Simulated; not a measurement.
# Cu3N, r2SCANh: a self-consistent calculation at fixed positions

Program: an electronic-structure code (development build), plane waves with its own PAW datasets. The cell is strained, with displaced atoms. It was generated, and needn't be a real material.

## Input

Lengths are in Å, energies in eV and positions fractional. Keys for the starting density, mixing and convergence are left out.

```yaml
crystal:
  lattice:
    - [3.898681, 0.015303, 0.035096]
    - [0.015303, 3.95503, -0.008461]
    - [0.035096, -0.008461, 3.843811]
  atoms:
    - { symbol: Cu, position: [0.516524, 0.000193, 0.999279], spin: 1.0 }
    - { symbol: Cu, position: [0.999703, 0.505598, 0.990665], spin: 1.0 }
    - { symbol: Cu, position: [0.99814, 0.998088, 0.501893], spin: 1.0 }
    - { symbol: "N", position: [0.004471, 0.994564, 0.995472] }
kpoints:
  mp_grid: { grid: [3, 3, 3], shift: [0, 0, 0] }
magnetization:
  spin_polarized: true
scf:
  occupations: { method: gaussian, width: 0.1161 }
hamiltonian:
  pseudopotentials: { kind: paw }
  xc: r2scanh
basis:
  ecutwfc: 500
```

## Result

The hybrid ran on the mesh above. Its free energy and density were then corrected to a 5×5×5 mesh, by adding the change that an r2SCAN run showed between the two meshes.

- Free energy: -20274.6874 eV per cell, -5068.6718 eV per atom (its zero depends on the PAW datasets)
- Valence electrons: 62
- k-points at the start of the run: 14
- Spin: collinear, with every site's spin moment under 0.01 μB

Electrons near each atom are the smooth valence density's integral over a sphere (radii in Å: Cu 1.40, N 1.02). The spheres may overlap, only waves up to 11 Å⁻¹ are summed, and the values aren't ionic charges.

| Atom | Electrons |
|---|---|
| Cu 1 | 18.83 |
| Cu 2 | 18.72 |
| Cu 3 | 18.93 |
| N 4 | 5.02 |

Long-wave Fourier components of the smooth valence density, as the integral over the cell of the density times exp(-iG·r), in electrons:

| h k l | d, Å | Re | Im |
|---|---|---|---|
| 0 1 0 | 3.955 | 20.1 | 0.89 |
| 1 0 0 | 3.898 | 20.1 | 1.78 |
| 0 0 1 | 3.843 | 19.9 | 1.32 |
| 1 1 0 | 2.787 | -10.8 | 2.31 |
| 1 -1 0 | 2.765 | -10.8 | 0.71 |
| 0 1 -1 | 2.762 | -10.8 | 0.92 |
| 1 0 1 | 2.762 | -10.8 | 2.25 |
| 0 1 1 | 2.750 | -10.9 | -0.08 |
| 1 0 -1 | 2.712 | -10.7 | 0.21 |
| 1 1 1 | 2.267 | -35.0 | 0.88 |
| 1 -1 1 | 2.262 | -34.9 | 0.09 |
| 1 1 -1 | 2.246 | -34.8 | 2.01 |
| 1 -1 -1 | 2.228 | -34.7 | 1.22 |
| 0 2 0 | 1.978 | 36.0 | -0.43 |

This state isn't known to be the ground state.
